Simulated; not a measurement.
# Y2W2, PBE with spin-orbit coupling: a self-consistent calculation at fixed positions

Program: an electronic-structure code (development build), plane waves with its own PAW datasets. The cell is a known structure type with other elements put in, at an estimated volume. It was generated, and needn't be a real material.

## Input

Lengths are in Å, energies in eV and positions fractional. Keys for the starting density, mixing and convergence are left out.

```yaml
crystal:
  lattice:
    - [4.267874, 0.0, 0.0]
    - [2.133937, -5.386926, 0.0]
    - [0.0, 0.0, -4.040691]
  atoms:
    - { symbol: "Y", position: [0.138, 0.724, 0.75] }
    - { symbol: "Y", position: [0.862, 0.276, 0.25] }
    - { symbol: W, position: [0.417, 0.166, 0.75], spin: 1, spin_axis: [0.0, 0.0, -1.0] }
    - { symbol: W, position: [0.583, 0.834, 0.25], spin: 1, spin_axis: [0.0, 0.0, -1.0] }
kpoints:
  mp_grid: { grid: [5, 4, 5], shift: [0.5, 0.5, 0.0] }
magnetization:
  noncollinear: true
  spin_orbit: true
scf:
  occupations: { method: fermi_dirac }
hamiltonian:
  pseudopotentials: { kind: paw_fr }
  xc: pbe
basis:
  ecutwfc: 420
```

## Result

- Free energy: -28514.7604 eV per cell, -7128.6901 eV per atom (its zero depends on the PAW datasets)
- Energy extrapolated to zero smearing: -28514.6759 eV per cell
- Valence electrons: 50
- k-points at the start of the run: 30
- Spin: spinor wavefunctions, with every site's spin moment under 0.01 μB

Electrons near each atom are the smooth valence density's integral over a sphere (radii in Å: Y 1.40, W 1.40). The spheres may overlap, only waves up to 11 Å⁻¹ are summed, and the values aren't ionic charges.

| Atom | Electrons |
|---|---|
| Y 1 | 9.04 |
| Y 2 | 9.04 |
| W 3 | 12.46 |
| W 4 | 12.46 |

Long-wave Fourier components of the smooth valence density, as its integral over the cell times exp(-iG·r), in electrons:

| h k l | d, Å | Re | Im |
|---|---|---|---|
| 0 1 0 | 5.387 | 8.72 | 0.00 |
| 1 0 0 | 3.968 | -7.51 | 0.00 |
| 1 1 0 | 3.968 | -7.51 | 0.00 |
| 0 1 1 | 3.232 | 2.44 | 0.00 |
| 0 1 -1 | 3.232 | -2.44 | 0.00 |
| 1 0 1 | 2.831 | 14.1 | 0.00 |
| 1 0 -1 | 2.831 | -14.1 | 0.00 |
| 1 1 1 | 2.831 | -14.1 | 0.00 |
| 1 1 -1 | 2.831 | 14.1 | 0.00 |
| 1 2 0 | 2.748 | -8.35 | 0.00 |
| 1 -1 0 | 2.748 | -8.35 | 0.00 |
| 0 2 0 | 2.693 | -14.8 | 0.00 |
| 1 2 1 | 2.272 | -13.6 | 0.00 |
| 1 2 -1 | 2.272 | 13.6 | 0.00 |

This state isn't known to be the ground state.
